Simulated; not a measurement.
# BaCuCl3, a composed functional: a self-consistent calculation at fixed positions

Program: an electronic-structure code (development build), plane waves with its own PAW datasets. The cell is a known structure type with other elements put in, at an estimated volume. It was generated, and needn't be a real material.

## Input

Lengths are in Å, energies in eV and positions fractional. Keys for the starting density, mixing and convergence are left out.

```yaml
crystal:
  lattice:
    - [4.84036627, 0.0, 0.0]
    - [0.0, 4.84036627, 0.0]
    - [0.0, 0.0, 4.9018639]
  atoms:
    - { symbol: Ba, position: [0.0, 0.0, 0.0] }
    - { symbol: Cu, position: [0.5, 0.5, 0.476], spin: 1.0 }
    - { symbol: Cl, position: [0.5, 0.5, 0.043] }
    - { symbol: Cl, position: [0.0, 0.5, 0.533] }
    - { symbol: Cl, position: [0.5, 0.0, 0.533] }
kpoints:
  mp_grid: { grid: [2, 2, 2], shift: [0, 0, 0] }
magnetization:
  spin_polarized: true
scf:
  occupations: { method: fermi_dirac, width: 0.1097 }
hamiltonian:
  pseudopotentials: { kind: paw }
  xc: { exchange: pbe, correlation: pbe, exx: { coeff: 0.2 } }
basis:
  ecutwfc: 420
```

## Result

The hybrid ran on the mesh above. Its free energy and density were then corrected to a 4×4×4 mesh, by adding the change that a PBE run showed between the two meshes.

- Free energy: -15825.8277 eV per cell, -3165.1655 eV per atom (its zero depends on the PAW datasets)
- Valence electrons: 50
- k-points at the start of the run: 6
- Spin: collinear, with every site's spin moment under 0.01 μB

Electrons near each atom are the smooth valence density's integral over a sphere (radii in Å: Ba 1.40, Cu 1.40, Cl 1.28). The spheres may overlap, only waves up to 11 Å⁻¹ are summed, and the values aren't ionic charges.

| Atom | Electrons |
|---|---|
| Ba 1 | 7.25 |
| Cu 2 | 18.72 |
| Cl 3 | 6.36 |
| Cl 4 | 6.31 |
| Cl 5 | 6.31 |

Long-wave Fourier components of the smooth valence density, as its integral over the cell times exp(-iG·r), in electrons:

| h k l | d, Å | Re | Im |
|---|---|---|---|
| 0 0 1 | 4.902 | -16.1 | -1.73 |
| 0 1 0 | 4.840 | -16.3 | 0.00 |
| 1 0 0 | 4.840 | -16.3 | 0.00 |
| 0 1 1 | 3.444 | 15.4 | 3.48 |
| 0 1 -1 | 3.444 | 15.4 | -3.48 |
| 1 0 1 | 3.444 | 15.4 | 3.48 |
| 1 0 -1 | 3.444 | 15.4 | -3.48 |
| 1 1 0 | 3.423 | 15.4 | 0.00 |
| 1 -1 0 | 3.423 | 15.4 | 0.00 |
| 1 1 1 | 2.806 | -1.69 | -4.34 |
| 1 1 -1 | 2.806 | -1.69 | 4.34 |
| 1 -1 1 | 2.806 | -1.69 | -4.34 |
| 1 -1 -1 | 2.806 | -1.69 | 4.34 |
| 0 0 2 | 2.451 | 21.4 | 0.73 |

This state isn't known to be the ground state.
